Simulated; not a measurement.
# F6Br2, PBE: a self-consistent calculation at fixed positions

Program: an electronic-structure code (development build), plane waves with its own PAW datasets. The cell is strained, with displaced atoms. It was generated, and needn't be a real material.

## Input

Lengths are in Å, energies in eV and positions fractional. Keys for the starting density, mixing and convergence are left out.

```yaml
crystal:
  lattice:
    - [2.634592, 3.682324, 0.075639]
    - [2.514366, -3.59485, -0.15836]
    - [0.103094, -0.212186, -6.944517]
  atoms:
    - { symbol: F, position: [0.066367, 0.900577, 0.028871] }
    - { symbol: F, position: [0.858233, 0.127743, 0.555931] }
    - { symbol: F, position: [0.568337, 0.437475, 0.759309] }
    - { symbol: F, position: [0.442024, 0.528431, 0.285749] }
    - { symbol: F, position: [0.200252, 0.787652, 0.691968] }
    - { symbol: F, position: [0.807403, 0.301961, 0.154008] }
    - { symbol: Br, position: [0.32559, 0.661183, 0.937148] }
    - { symbol: Br, position: [0.690952, 0.376166, 0.432158] }
kpoints:
  mp_grid: { grid: [4, 4, 3], shift: [0.0, 0.5, 0.5] }
magnetization:
  spin_polarized: false
scf:
  occupations: { method: fermi_dirac }
  lower_state_search: "off"
hamiltonian:
  pseudopotentials: { kind: paw }
  xc: pbe
basis:
  ecutwfc: 420
```

## Result

- Free energy: -10404.9781 eV per cell, -1300.6223 eV per atom (its zero depends on the PAW datasets)
- Energy extrapolated to zero smearing: -10404.9726 eV per cell
- Valence electrons: 56
- k-points at the start of the run: 24
- Spin: not polarised

Electrons near each atom are the smooth valence density's integral over a sphere (radii in Å: F 0.96, Br 1.40). The spheres may overlap, only waves up to 11 Å⁻¹ are summed, and the values aren't ionic charges.

| Atom | Electrons |
|---|---|
| F 1 | 6.56 |
| F 2 | 6.74 |
| F 3 | 6.56 |
| F 4 | 6.73 |
| F 5 | 6.58 |
| F 6 | 6.54 |
| Br 7 | 5.94 |
| Br 8 | 7.00 |

Long-wave Fourier components of the smooth valence density, as its integral over the cell times exp(-iG·r), in electrons:

| h k l | d, Å | Re | Im |
|---|---|---|---|
| 0 0 1 | 6.931 | 0.72 | 1.84 |
| 1 0 0 | 4.269 | -1.13 | 2.79 |
| 0 1 0 | 4.131 | -7.84 | -1.45 |
| 1 0 -1 | 3.652 | -2.71 | -6.70 |
| 0 1 1 | 3.650 | -5.80 | 10.5 |
| 1 -1 0 | 3.632 | -2.65 | -3.66 |
| 1 0 1 | 3.618 | 8.67 | -6.31 |
| 0 0 2 | 3.466 | -3.10 | -7.08 |
| 0 1 -1 | 3.455 | 7.21 | 2.45 |
| 1 -1 -1 | 3.304 | -4.16 | -3.31 |
| 1 -1 1 | 3.136 | 5.69 | -6.42 |
| 0 1 2 | 2.740 | 10.9 | -8.29 |
| 1 0 -2 | 2.704 | 9.18 | 12.7 |
| 1 0 2 | 2.677 | 16.0 | -7.70 |

This state isn't known to be the ground state.
